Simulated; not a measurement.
# BH2, CAM-B3LYP: a self-consistent calculation at fixed positions

Program: an electronic-structure code (development build), plane waves with its own PAW datasets. The system is an isolated atom, molecule or cluster in a periodic box.

## Input

Lengths are in Å, energies in eV and positions fractional. Keys for the starting density, mixing and convergence are left out.

```yaml
crystal:
  lattice:
    - [8.241837, 0.0, 0.0]
    - [0.0, 8.941277, 0.0]
    - [0.0, 0.0, 9.146118]
  atoms:
    - { symbol: B, position: [0.45956577, 0.493706702, 0.509825808], spin: 1.0 }
    - { symbol: H, position: [0.54043423, 0.41063943, 0.567788419] }
    - { symbol: H, position: [0.512166908, 0.58936057, 0.432211581] }
kpoints:
  mp_grid: { grid: [1, 1, 1], shift: [0, 0, 0] }
magnetization:
  spin_polarized: true
scf:
  occupations: { method: fermi_dirac, width: 0.0389 }
hamiltonian:
  pseudopotentials: { kind: paw }
  xc: cam_b3lyp
basis:
  ecutwfc: 420
```

## Result

- Free energy: -185.1673 eV per cell, -61.7224 eV per atom (its zero depends on the PAW datasets)
- Valence electrons: 5
- k-points at the start of the run: 1
- Spin: collinear
- Total spin moment of the cell: about 1.0 μB

Electrons near each atom are the smooth valence density's integral over a sphere (radii in Å: B 1.15, H 0.66). The spheres may overlap, only waves up to 11 Å⁻¹ are summed, and the values aren't ionic charges. The spin moments are the program's own, from other spheres that don't overlap.

| Atom | Electrons | Spin moment, μB |
|---|---|---|
| B 1 | 2.79 | 0.09 |
| H 2 | 0.84 | 0.01 |
| H 3 | 0.79 | 0.01 |

Long-wave Fourier components of the smooth valence density, as its integral over the cell times exp(-iG·r), in electrons:

| h k l | d, Å | Re | Im |
|---|---|---|---|
| 0 0 1 | 9.146 | -4.48 | 0.17 |
| 0 1 0 | 8.941 | -4.33 | -0.10 |
| 1 0 0 | 8.242 | -4.37 | -0.40 |
| 0 1 1 | 6.394 | 4.38 | -0.06 |
| 0 1 -1 | 6.394 | 3.41 | 0.24 |
| 1 0 1 | 6.123 | 3.91 | 0.24 |
| 1 0 -1 | 6.123 | 3.94 | 0.50 |
| 1 1 0 | 6.060 | 3.85 | 0.46 |
| 1 -1 0 | 6.060 | 3.72 | 0.30 |
| 1 1 1 | 5.052 | -3.91 | -0.27 |
| 1 1 -1 | 5.052 | -3.03 | -0.57 |
| 1 -1 1 | 5.052 | -2.90 | -0.21 |
| 1 -1 -1 | 5.052 | -3.81 | -0.36 |
| 0 0 2 | 4.573 | 3.24 | -0.27 |

This state isn't known to be the ground state.
